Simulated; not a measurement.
# YF2, r2SCAN: a self-consistent calculation at fixed positions

Program: an electronic-structure code (development build), plane waves with its own PAW datasets. The system is an isolated atom, molecule or cluster in a periodic box.

## Input

Lengths are in Å, energies in eV and positions fractional. Keys for the starting density, mixing and convergence are left out.

```yaml
crystal:
  lattice:
    - [8.568716, 0.0, 0.0]
    - [0.0, 9.90649, 0.0]
    - [0.0, 0.0, 10.385078]
  atoms:
    - { symbol: "Y", position: [0.422972764, 0.427318774, 0.593205688] }
    - { symbol: F, position: [0.45567362, 0.36585445, 0.348994318] }
    - { symbol: F, position: [0.577027236, 0.63414555, 0.651005682] }
kpoints:
  mp_grid: { grid: [1, 1, 1], shift: [0.0, 0.0, 0.0] }
magnetization:
  spin_polarized: false
scf:
  occupations: { method: fermi_dirac, width: 0.0994 }
  lower_state_search: "off"
hamiltonian:
  pseudopotentials: { kind: paw }
  xc: r2scan
total_charge: -1
basis:
  ecutwfc: 500
```

## Result

- Free energy: -5480.5707 eV per cell, -1826.8569 eV per atom (its zero depends on the PAW datasets)
- Energy extrapolated to zero smearing: -5480.5657 eV per cell
- Valence electrons: 26
- k-points at the start of the run: 1
- Spin: not polarised

Electrons near each atom are the smooth valence density's integral over a sphere (radii in Å: Y 1.40, F 0.96). The spheres may overlap, only waves up to 11 Å⁻¹ are summed, and the values aren't ionic charges.

| Atom | Electrons |
|---|---|
| Y 1 | 8.47 |
| F 2 | 6.63 |
| F 3 | 6.63 |

Long-wave Fourier components of the smooth valence density, as its integral over the cell times exp(-iG·r), in electrons:

| h k l | d, Å | Re | Im |
|---|---|---|---|
| 0 0 1 | 10.385 | -16.7 | 5.60 |
| 0 1 0 | 9.906 | -18.4 | -4.46 |
| 1 0 0 | 8.569 | -21.6 | -3.08 |
| 0 1 1 | 7.168 | 5.84 | -1.17 |
| 0 1 -1 | 7.168 | 18.5 | 7.73 |
| 1 0 1 | 6.609 | 11.9 | -1.19 |
| 1 0 -1 | 6.609 | 15.8 | 6.38 |
| 1 1 0 | 6.481 | 9.64 | 6.62 |
| 1 -1 0 | 6.481 | 21.0 | -1.06 |
| 1 1 1 | 5.498 | 0.17 | -3.76 |
| 1 1 -1 | 5.498 | -13.3 | -6.60 |
| 1 -1 1 | 5.498 | -18.7 | 5.38 |
| 1 -1 -1 | 5.498 | -8.60 | -4.39 |
| 0 0 2 | 5.192 | -1.53 | -7.31 |

This state isn't known to be the ground state.
